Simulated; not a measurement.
# Dy2Ru2As2O2, PBE: a self-consistent calculation at fixed positions

Program: an electronic-structure code (development build), plane waves with its own PAW datasets. The cell is strained, with displaced atoms. It was generated, and needn't be a real material.

## Input

Lengths are in Å, energies in eV and positions fractional. Keys for the starting density, mixing and convergence are left out.

```yaml
crystal:
  lattice:
    - [4.01488, -0.015033, -0.031508]
    - [-0.015033, 3.903386, 0.040531]
    - [-0.063002, 0.081044, 7.686146]
  atoms:
    - { symbol: Dy, position: [0.241595, 0.266501, 0.131798] }
    - { symbol: Dy, position: [0.726755, 0.766392, 0.875086] }
    - { symbol: Ru, position: [0.741023, 0.251546, 0.521152] }
    - { symbol: Ru, position: [0.234902, 0.738516, 0.494339] }
    - { symbol: As, position: [0.242918, 0.284677, 0.666605] }
    - { symbol: As, position: [0.763218, 0.753557, 0.334641] }
    - { symbol: O, position: [0.782224, 0.270734, 0.01223] }
    - { symbol: O, position: [0.280428, 0.760585, 0.990558] }
kpoints:
  mp_grid: { grid: [5, 5, 3], shift: [0.0, 0.5, 0.0] }
magnetization:
  spin_polarized: true
scf:
  occupations: { method: fermi_dirac }
hamiltonian:
  pseudopotentials: { kind: paw }
  xc: pbe
total_charge: 2
basis:
  ecutwfc: 420
```

## Result

- Free energy: -43855.8420 eV per cell, -5481.9802 eV per atom (its zero depends on the PAW datasets)
- Energy extrapolated to zero smearing: -43855.6476 eV per cell
- Valence electrons: 112
- k-points at the start of the run: 38
- Spin: collinear
- Total spin moment of the cell: about 10.4 μB

Electrons near each atom are the smooth valence density's integral over a sphere (radii in Å: Dy 1.40, Ru 1.40, As 1.40, O 0.95). The spheres may overlap, only waves up to 11 Å⁻¹ are summed, and the values aren't ionic charges. The spin moments are the program's own, from other spheres that don't overlap.

| Atom | Electrons | Spin moment, μB |
|---|---|---|
| Dy 1 | 17.85 | 4.88 |
| Dy 2 | 17.90 | 4.89 |
| Ru 3 | 15.41 | 0.04 |
| Ru 4 | 15.49 | 0.04 |
| As 5 | 14.73 | 0.01 |
| As 6 | 14.50 | 0.01 |
| O 7 | 5.72 | 0.09 |
| O 8 | 5.73 | 0.09 |

Long-wave Fourier components of the smooth valence density, as its integral over the cell times exp(-iG·r), in electrons:

| h k l | d, Å | Re | Im |
|---|---|---|---|
| 0 0 1 | 7.684 | -6.52 | 0.84 |
| 1 0 0 | 4.014 | 0.64 | -0.14 |
| 0 1 0 | 3.903 | -3.56 | 0.28 |
| 0 0 2 | 3.842 | 20.4 | -2.27 |
| 1 0 -1 | 3.582 | 0.09 | 2.93 |
| 1 0 1 | 3.535 | -4.15 | -2.25 |
| 0 1 1 | 3.509 | 1.78 | 0.09 |
| 0 1 -1 | 3.451 | 1.62 | 0.31 |
| 1 -1 0 | 2.809 | 15.4 | 6.76 |
| 1 0 -2 | 2.798 | 35.8 | 2.92 |
| 1 1 0 | 2.788 | -16.5 | 2.20 |
| 0 1 2 | 2.767 | -43.9 | 5.83 |
| 1 0 2 | 2.754 | -35.9 | -1.17 |
| 0 1 -2 | 2.710 | 43.1 | -3.09 |

This state isn't known to be the ground state. An open f shell has many self-consistent states, and a run often ends in a higher one.
